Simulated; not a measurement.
# Na4O8Ga4, r2SCAN: a self-consistent calculation at fixed positions

Program: an electronic-structure code (development build), plane waves with its own PAW datasets. The cell is strained, with displaced atoms. It was generated, and needn't be a real material.

## Input

Lengths are in Å, energies in eV and positions fractional. Keys for the starting density, mixing and convergence are left out.

```yaml
crystal:
  lattice:
    - [5.419402, -0.000663, -0.003236]
    - [-0.000868, 7.086018, 0.003002]
    - [-0.003118, 0.002207, 5.194599]
  atoms:
    - { symbol: Na, position: [0.551926, 0.884188, 0.018838] }
    - { symbol: Na, position: [0.44808, 0.100527, 0.514473] }
    - { symbol: Na, position: [0.926664, 0.368075, 0.517685] }
    - { symbol: Na, position: [0.065998, 0.622009, 0.010044] }
    - { symbol: O, position: [0.377086, 0.168405, 0.097375] }
    - { symbol: O, position: [0.616626, 0.836401, 0.592619] }
    - { symbol: O, position: [0.114174, 0.656404, 0.582142] }
    - { symbol: O, position: [0.877908, 0.34127, 0.080666] }
    - { symbol: O, position: [0.933075, 0.918372, 0.161777] }
    - { symbol: O, position: [0.043378, 0.095927, 0.644417] }
    - { symbol: O, position: [0.523853, 0.413012, 0.658234] }
    - { symbol: O, position: [0.479572, 0.59785, 0.154831] }
    - { symbol: Ga, position: [0.075843, 0.127473, 0.995664] }
    - { symbol: Ga, position: [0.936142, 0.867282, 0.474896] }
    - { symbol: Ga, position: [0.442425, 0.610503, 0.488086] }
    - { symbol: Ga, position: [0.563141, 0.377754, 0.018667] }
kpoints:
  mp_grid: { grid: [4, 3, 4], shift: [0.0, 0.5, 0.0] }
magnetization:
  spin_polarized: false
scf:
  occupations: { method: fermi_dirac }
  lower_state_search: "off"
hamiltonian:
  pseudopotentials: { kind: paw }
  xc: r2scan
basis:
  ecutwfc: 500
```

## Result

- Free energy: -25674.9622 eV per cell, -1604.6851 eV per atom (its zero depends on the PAW datasets)
- Energy extrapolated to zero smearing: -25674.9622 eV per cell
- Valence electrons: 136
- k-points at the start of the run: 26
- Spin: not polarised

Electrons near each atom are the smooth valence density's integral over a sphere (radii in Å: Na 1.40, O 0.95, Ga 1.40). The spheres may overlap, only waves up to 11 Å⁻¹ are summed, and the values aren't ionic charges.

| Atom | Electrons |
|---|---|
| Na 1 | 8.58 |
| Na 2 | 8.58 |
| Na 3 | 8.58 |
| Na 4 | 8.47 |
| O 5 | 5.85 |
| O 6 | 5.77 |
| O 7 | 5.77 |
| O 8 | 5.81 |
| O 9 | 5.89 |
| O 10 | 5.76 |
| O 11 | 5.84 |
| O 12 | 5.88 |
| Ga 13 | 13.44 |
| Ga 14 | 13.71 |
| Ga 15 | 13.80 |
| Ga 16 | 13.68 |

Long-wave Fourier components of the smooth valence density, as the integral over the cell of the density times exp(-iG·r), in electrons:

| h k l | d, Å | Re | Im |
|---|---|---|---|
| 0 1 0 | 7.086 | -0.48 | -0.35 |
| 1 0 0 | 5.419 | -1.69 | 0.94 |
| 0 0 1 | 5.195 | -0.49 | -3.66 |
| 1 -1 0 | 4.305 | 17.0 | 0.35 |
| 1 1 0 | 4.304 | 14.7 | -0.95 |
| 0 1 1 | 4.191 | 2.59 | -18.2 |
| 0 1 -1 | 4.188 | -3.20 | -17.1 |
| 1 0 -1 | 3.752 | -2.49 | -2.12 |
| 1 0 1 | 3.748 | 1.53 | -0.05 |
| 0 2 0 | 3.543 | 2.89 | -0.19 |
| 1 -1 -1 | 3.317 | 0.66 | -3.78 |
| 1 1 -1 | 3.315 | -3.21 | -5.21 |
| 1 1 1 | 3.314 | 1.13 | -8.84 |
| 1 -1 1 | 3.312 | -0.75 | -9.14 |

This state isn't known to be the ground state.
